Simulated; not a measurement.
# Mn2BiDyO6, PBE: a self-consistent calculation at fixed positions

Program: an electronic-structure code (development build), plane waves with its own PAW datasets. The cell is a known structure type with other elements put in, at an estimated volume. It was generated, and needn't be a real material.

## Input

Lengths are in Å, energies in eV and positions fractional. Keys for the starting density, mixing and convergence are left out.

```yaml
crystal:
  lattice:
    - [0.0, 3.852747, 3.852747]
    - [3.852747, 0.0, 3.852747]
    - [3.852747, 3.852747, 0.0]
  symmetry: { detect: false, time_reversal: true }
  atoms:
    - { symbol: Mn, position: [0.25, 0.25, 0.25], spin: 4.5 }
    - { symbol: Mn, position: [0.75, 0.75, 0.75], spin: 4.5 }
    - { symbol: Bi, position: [0.0, 0.0, 0.0] }
    - { symbol: Dy, position: [0.5, 0.5, 0.5], spin: 5.0 }
    - { symbol: O, position: [0.758, 0.242, 0.242] }
    - { symbol: O, position: [0.242, 0.758, 0.242] }
    - { symbol: O, position: [0.242, 0.758, 0.758] }
    - { symbol: O, position: [0.758, 0.242, 0.758] }
    - { symbol: O, position: [0.242, 0.242, 0.758] }
    - { symbol: O, position: [0.758, 0.758, 0.242] }
kpoints:
  mp_grid: { grid: [4, 4, 4], shift: [0.0, 0.0, 0.0] }
magnetization:
  spin_polarized: true
  magnetic_field: 3.46
scf:
  occupations: { method: gaussian, width: 0.0188 }
  lower_state_search: standard
hamiltonian:
  pseudopotentials: { kind: paw }
  xc: pbe
basis:
  ecutwfc: 420
```

## Result

- Free energy: -34194.2966 eV per cell, -3419.4297 eV per atom (its zero depends on the PAW datasets)
- Energy extrapolated to zero smearing: -34194.2957 eV per cell
- Valence electrons: 101
- k-points at the start of the run: 36
- Spin: collinear
- Total spin moment of the cell: about 4.4 μB

Electrons near each atom are the smooth valence density's integral over a sphere (radii in Å: Mn 1.40, Bi 1.40, Dy 1.40, O 0.95). The spheres may overlap, only waves up to 11 Å⁻¹ are summed, and the values aren't ionic charges. The spin moments are the program's own, from other spheres that don't overlap.

| Atom | Electrons | Spin moment, μB |
|---|---|---|
| Mn 1 | 13.55 | 4.49 |
| Mn 2 | 13.55 | 4.49 |
| Bi 3 | 15.02 | -0.01 |
| Dy 4 | 19.16 | -5.00 |
| O 5 | 5.89 | 0.01 |
| O 6 | 5.89 | 0.01 |
| O 7 | 5.89 | 0.01 |
| O 8 | 5.89 | 0.01 |
| O 9 | 5.89 | 0.01 |
| O 10 | 5.89 | 0.01 |

Long-wave Fourier components of the smooth valence density, as its integral over the cell times exp(-iG·r), in electrons:

| h k l | d, Å | Re | Im |
|---|---|---|---|
| 0 0 1 | 4.449 | -3.43 | 0.00 |
| 0 1 0 | 4.449 | -3.43 | 0.00 |
| 1 0 0 | 4.449 | -3.43 | 0.00 |
| 1 1 1 | 4.449 | -3.43 | 0.00 |
| 0 1 1 | 3.853 | 11.4 | 0.00 |
| 1 0 1 | 3.853 | 11.4 | 0.00 |
| 1 1 0 | 3.853 | 11.4 | 0.00 |
| 0 1 -1 | 2.724 | 29.7 | 0.00 |
| 1 0 -1 | 2.724 | 29.7 | 0.00 |
| 1 1 2 | 2.724 | 29.7 | 0.00 |
| 1 2 1 | 2.724 | 29.7 | 0.00 |
| 1 -1 0 | 2.724 | 29.7 | 0.00 |
| 2 1 1 | 2.724 | 29.7 | 0.00 |
| 0 1 2 | 2.323 | -4.67 | 0.00 |

This state isn't known to be the ground state. An open f shell has many self-consistent states, and a run often ends in a higher one.
